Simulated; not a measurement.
# S2Ce2F2, PBE: a self-consistent calculation at fixed positions

Program: an electronic-structure code (development build), plane waves with its own PAW datasets. The cell is strained, with displaced atoms. It was generated, and needn't be a real material.

## Input

Lengths are in Å, energies in eV and positions fractional. Keys for the starting density, mixing and convergence are left out.

```yaml
crystal:
  lattice:
    - [4.088249, 0.012091, 0.005881]
    - [0.012091, 4.069723, 0.026804]
    - [0.010233, 0.046637, 7.07642]
  atoms:
    - { symbol: S, position: [0.253381, 0.234328, 0.652346] }
    - { symbol: S, position: [0.75666, 0.756604, 0.358195] }
    - { symbol: Ce, position: [0.232506, 0.231873, 0.228875] }
    - { symbol: Ce, position: [0.724154, 0.737018, 0.761172] }
    - { symbol: F, position: [0.744791, 0.252819, 0.0022] }
    - { symbol: F, position: [0.217304, 0.793776, 0.996234] }
kpoints:
  mp_grid: { grid: [5, 5, 3], shift: [0.5, 0.5, 0.0] }
magnetization:
  spin_polarized: false
scf:
  occupations: { method: fermi_dirac }
  lower_state_search: "off"
hamiltonian:
  pseudopotentials: { kind: paw }
  xc: pbe
basis:
  ecutwfc: 420
```

## Result

- Free energy: -16583.7531 eV per cell, -2763.9589 eV per atom (its zero depends on the PAW datasets)
- Energy extrapolated to zero smearing: -16583.4504 eV per cell
- Valence electrons: 50
- k-points at the start of the run: 38
- Spin: not polarised

Electrons near each atom are the smooth valence density's integral over a sphere (radii in Å: S 1.32, Ce 1.40, F 0.96). The spheres may overlap, only waves up to 11 Å⁻¹ are summed, and the values aren't ionic charges.

| Atom | Electrons |
|---|---|
| S 1 | 5.36 |
| S 2 | 5.36 |
| Ce 3 | 9.19 |
| Ce 4 | 9.20 |
| F 5 | 6.69 |
| F 6 | 6.70 |

Long-wave Fourier components of the smooth valence density, as the integral over the cell of the density times exp(-iG·r), in electrons:

| h k l | d, Å | Re | Im |
|---|---|---|---|
| 0 0 1 | 7.076 | 9.00 | 0.34 |
| 1 0 0 | 4.088 | 0.79 | 0.08 |
| 0 1 0 | 4.069 | 2.37 | -0.20 |
| 0 1 1 | 3.548 | -4.98 | -1.71 |
| 1 0 1 | 3.544 | -4.75 | -2.16 |
| 0 0 2 | 3.538 | -1.50 | -0.48 |
| 1 0 -1 | 3.535 | 6.72 | 1.31 |
| 0 1 -1 | 3.508 | 7.45 | 0.15 |
| 1 1 0 | 2.893 | -2.64 | -2.27 |
| 1 -1 0 | 2.876 | 3.34 | -2.74 |
| 1 1 1 | 2.688 | 12.5 | -0.54 |
| 0 1 2 | 2.688 | -4.85 | -0.22 |
| 1 0 2 | 2.679 | -4.07 | 0.34 |
| 1 0 -2 | 2.671 | 6.21 | 0.31 |

This state isn't known to be the ground state. Spin polarisation was switched off, and a magnetic state may lie much lower.
